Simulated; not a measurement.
# N3BrCoBi2, a composed functional +U: a self-consistent calculation at fixed positions

Program: an electronic-structure code (development build), plane waves with its own PAW datasets. The cell is a crystal's, with a point defect. It was generated, and needn't be a real material.

## Input

Lengths are in Å, energies in eV and positions fractional. Keys for the starting density, mixing and convergence are left out.

```yaml
crystal:
  lattice:
    - [3.863444, -0.077377, 0.038559]
    - [-0.077377, 3.746646, 0.028035]
    - [0.09078, 0.066003, 8.946107]
  atoms:
    - { symbol: "N", position: [0.508365, 0.952098, 0.857132] }
    - { symbol: "N", position: [0.516071, 0.979333, 0.165373] }
    - { symbol: "N", position: [0.925257, 0.518313, 0.154495] }
    - { symbol: Br, position: [0.965068, 0.01433, 0.496025] }
    - { symbol: Co, position: [0.972928, 0.017401, 0.016731] }
    - { symbol: Bi, position: [0.535301, 0.518459, 0.724489] }
    - { symbol: Bi, position: [0.520626, 0.521375, 0.277765] }
kpoints:
  mp_grid: { grid: [5, 5, 2], shift: [0.5, 0.0, 0.5] }
magnetization:
  spin_polarized: false
scf:
  occupations: { method: fermi_dirac }
  lower_state_search: "off"
hamiltonian:
  pseudopotentials: { kind: paw }
  xc: { exchange: { rpw86: 0.25, slater: 0.75 }, correlation: pbe }
  hubbard:
    projectors: all-electron-ortho-atomic
    sites: [{ species: Co, l: d, u: 5.58, j: 0.59 }]
basis:
  ecutwfc: 420
```

## Result

- Free energy: -33087.3051 eV per cell, -4726.7579 eV per atom (its zero depends on the PAW datasets)
- Energy extrapolated to zero smearing: -33087.2285 eV per cell
- Valence electrons: 69
- k-points at the start of the run: 25
- Spin: not polarised

Electrons near each atom are the smooth valence density's integral over a sphere (radii in Å: N 1.02, Br 1.40, Co 1.39, Bi 1.40). The spheres may overlap, only waves up to 11 Å⁻¹ are summed, and the values aren't ionic charges.

| Atom | Electrons |
|---|---|
| N 1 | 4.62 |
| N 2 | 4.69 |
| N 3 | 4.74 |
| Br 4 | 6.01 |
| Co 5 | 16.13 |
| Bi 6 | 12.81 |
| Bi 7 | 13.34 |

Eigenvalues of the Hubbard occupation matrices (for one spin):

- Co 5 3d: 0.42 0.49 0.91 0.98 0.99

Long-wave Fourier components of the smooth valence density, as its integral over the cell times exp(-iG·r), in electrons:

| h k l | d, Å | Re | Im |
|---|---|---|---|
| 0 0 1 | 8.944 | 13.5 | -6.21 |
| 0 0 2 | 4.472 | -5.83 | -5.99 |
| 1 0 0 | 3.860 | -5.97 | 9.00 |
| 0 1 0 | 3.744 | 2.39 | 2.60 |
| 1 0 1 | 3.571 | 11.2 | -1.65 |
| 1 0 -1 | 3.518 | 9.30 | 6.10 |
| 0 1 1 | 3.473 | 14.6 | 0.96 |
| 0 1 -1 | 3.435 | 14.7 | -1.50 |
| 0 0 3 | 2.981 | 7.08 | -3.67 |
| 1 0 2 | 2.952 | 32.3 | -6.43 |
| 1 0 -2 | 2.893 | 27.4 | 5.19 |
| 0 1 2 | 2.893 | 26.8 | -3.22 |
| 0 1 -2 | 2.849 | 27.6 | -4.31 |
| 1 -1 0 | 2.744 | 19.3 | 3.36 |

This state isn't known to be the ground state.
